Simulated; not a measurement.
# As9K3, a composed functional: a self-consistent calculation at fixed positions

Program: an electronic-structure code (development build), plane waves with its own PAW datasets. The cell is a known structure type with other elements put in, at an estimated volume. It was generated, and needn't be a real material.

## Input

Lengths are in Å, energies in eV and positions fractional. Keys for the starting density, mixing and convergence are left out.

```yaml
crystal:
  lattice:
    - [0.0, 6.448742, 0.0]
    - [6.448742, 0.0, 0.0]
    - [3.224371, 3.224371, -7.600743]
  atoms:
    - { symbol: As, position: [0.3931, 0.6985, 0.2138] }
    - { symbol: As, position: [0.3015, 0.6069, 0.7862] }
    - { symbol: As, position: [0.3931, 0.0877, 0.2138] }
    - { symbol: As, position: [0.9123, 0.6069, 0.7862] }
    - { symbol: As, position: [0.2217, 0.428, 0.5566] }
    - { symbol: As, position: [0.572, 0.7783, 0.4434] }
    - { symbol: As, position: [0.2217, 0.0154, 0.5566] }
    - { symbol: As, position: [0.9846, 0.7783, 0.4434] }
    - { symbol: K, position: [0.8725, 0.3725, 0.255] }
    - { symbol: K, position: [0.6275, 0.1275, 0.745] }
    - { symbol: K, position: [0.0, 0.0, 0.0] }
    - { symbol: As, position: [0.5, 0.5, 0.0] }
kpoints:
  mp_grid: { grid: [3, 3, 3], shift: [0.0, 0.0, 0.0] }
magnetization:
  spin_polarized: false
scf:
  occupations: { method: fermi_dirac }
  lower_state_search: "off"
hamiltonian:
  pseudopotentials: { kind: paw }
  xc: { exchange: rpbe, correlation: pbe }
basis:
  ecutwfc: 420
```

## Result

- Free energy: -48382.2722 eV per cell, -4031.8560 eV per atom (its zero depends on the PAW datasets)
- Energy extrapolated to zero smearing: -48382.1722 eV per cell
- Valence electrons: 162
- k-points at the start of the run: 6
- Spin: not polarised

Electrons near each atom are the smooth valence density's integral over a sphere (radii in Å: As 1.40, K 1.40). The spheres may overlap, only waves up to 11 Å⁻¹ are summed, and the values aren't ionic charges.

| Atom | Electrons |
|---|---|
| As 1 | 14.00 |
| As 2 | 14.00 |
| As 3 | 14.00 |
| As 4 | 14.00 |
| As 5 | 13.89 |
| As 6 | 13.89 |
| As 7 | 13.89 |
| As 8 | 13.89 |
| K 9 | 7.83 |
| K 10 | 7.83 |
| K 11 | 7.82 |
| As 12 | 14.04 |

Long-wave Fourier components of the smooth valence density, as its integral over the cell times exp(-iG·r), in electrons:

| h k l | d, Å | Re | Im |
|---|---|---|---|
| 0 0 1 | 7.601 | -18.3 | 0.00 |
| 0 1 0 | 5.937 | -13.7 | 30.7 |
| 0 1 1 | 5.937 | -13.7 | -30.7 |
| 1 0 0 | 5.937 | -13.7 | -30.7 |
| 1 0 1 | 5.937 | -13.7 | 30.7 |
| 1 1 1 | 4.560 | 2.36 | 0.00 |
| 1 -1 0 | 4.560 | 2.36 | 0.00 |
| 0 1 2 | 3.984 | -14.1 | -5.45 |
| 0 1 -1 | 3.984 | -14.1 | 5.45 |
| 1 0 2 | 3.984 | -14.1 | 5.45 |
| 1 0 -1 | 3.984 | -14.1 | -5.45 |
| 1 1 0 | 3.910 | 2.58 | 0.00 |
| 1 1 2 | 3.910 | 2.58 | 0.00 |
| 1 -1 1 | 3.910 | 2.58 | 0.00 |

This state isn't known to be the ground state.
